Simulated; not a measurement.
# Br4Be2, ωPBEh: a self-consistent calculation at fixed positions

Program: an electronic-structure code (development build), plane waves with its own PAW datasets. The cell is strained, with displaced atoms. It was generated, and needn't be a real material.

## Input

Lengths are in Å, energies in eV and positions fractional. Keys for the starting density, mixing and convergence are left out.

```yaml
crystal:
  lattice:
    - [0.069448, 0.098112, 5.795761]
    - [5.721144, -0.034164, 0.069774]
    - [2.793933, 5.243441, -2.770908]
  atoms:
    - { symbol: Br, position: [0.118499, 0.081115, 0.212443] }
    - { symbol: Br, position: [0.90231, 0.903976, 0.799141] }
    - { symbol: Br, position: [0.390256, 0.346276, 0.787299] }
    - { symbol: Br, position: [0.634656, 0.651805, 0.256895] }
    - { symbol: Be, position: [0.250549, 0.98765, 0.034253] }
    - { symbol: Be, position: [0.752828, 0.994166, 0.023534] }
kpoints:
  mp_grid: { grid: [2, 3, 2], shift: [0, 0, 0] }
magnetization:
  spin_polarized: false
scf:
  occupations: { method: fermi_dirac }
hamiltonian:
  pseudopotentials: { kind: paw }
  xc: wpbeh
basis:
  ecutwfc: 420
```

## Result

The hybrid ran on the mesh above. Its free energy and density were then corrected to a 4×4×4 mesh, by adding the change that a PBE run showed between the two meshes.

- Free energy: -11329.8482 eV per cell, -1888.3080 eV per atom (its zero depends on the PAW datasets)
- Valence electrons: 32
- k-points at the start of the run: 8
- Spin: not polarised

Electrons near each atom are the smooth valence density's integral over a sphere (radii in Å: Br 1.40, Be 1.31). The spheres may overlap, only waves up to 11 Å⁻¹ are summed, and the values aren't ionic charges.

| Atom | Electrons |
|---|---|
| Br 1 | 6.34 |
| Br 2 | 6.19 |
| Br 3 | 6.09 |
| Br 4 | 6.11 |
| Be 5 | 2.37 |
| Be 6 | 2.00 |

Long-wave Fourier components of the smooth valence density, as its integral over the cell times exp(-iG·r), in electrons:

| h k l | d, Å | Re | Im |
|---|---|---|---|
| 0 0 1 | 5.307 | 6.26 | -0.61 |
| 1 0 0 | 5.160 | 0.61 | 0.05 |
| 0 1 0 | 5.062 | 5.04 | 0.51 |
| 1 0 -1 | 5.012 | 0.66 | -0.72 |
| 0 1 1 | 5.009 | 7.14 | -1.32 |
| 1 1 0 | 4.120 | 1.55 | 0.05 |
| 1 -1 -1 | 4.021 | 2.53 | -0.34 |
| 1 1 1 | 3.279 | -11.9 | 1.67 |
| 1 -1 0 | 3.257 | 13.0 | -1.32 |
| 1 1 -1 | 3.231 | 12.9 | 0.53 |
| 1 -1 -2 | 3.155 | -10.8 | -0.96 |
| 1 0 1 | 3.067 | 1.25 | -0.57 |
| 0 1 -1 | 3.026 | 0.03 | -0.13 |
| 0 1 2 | 2.992 | -0.95 | -1.25 |

This state isn't known to be the ground state.
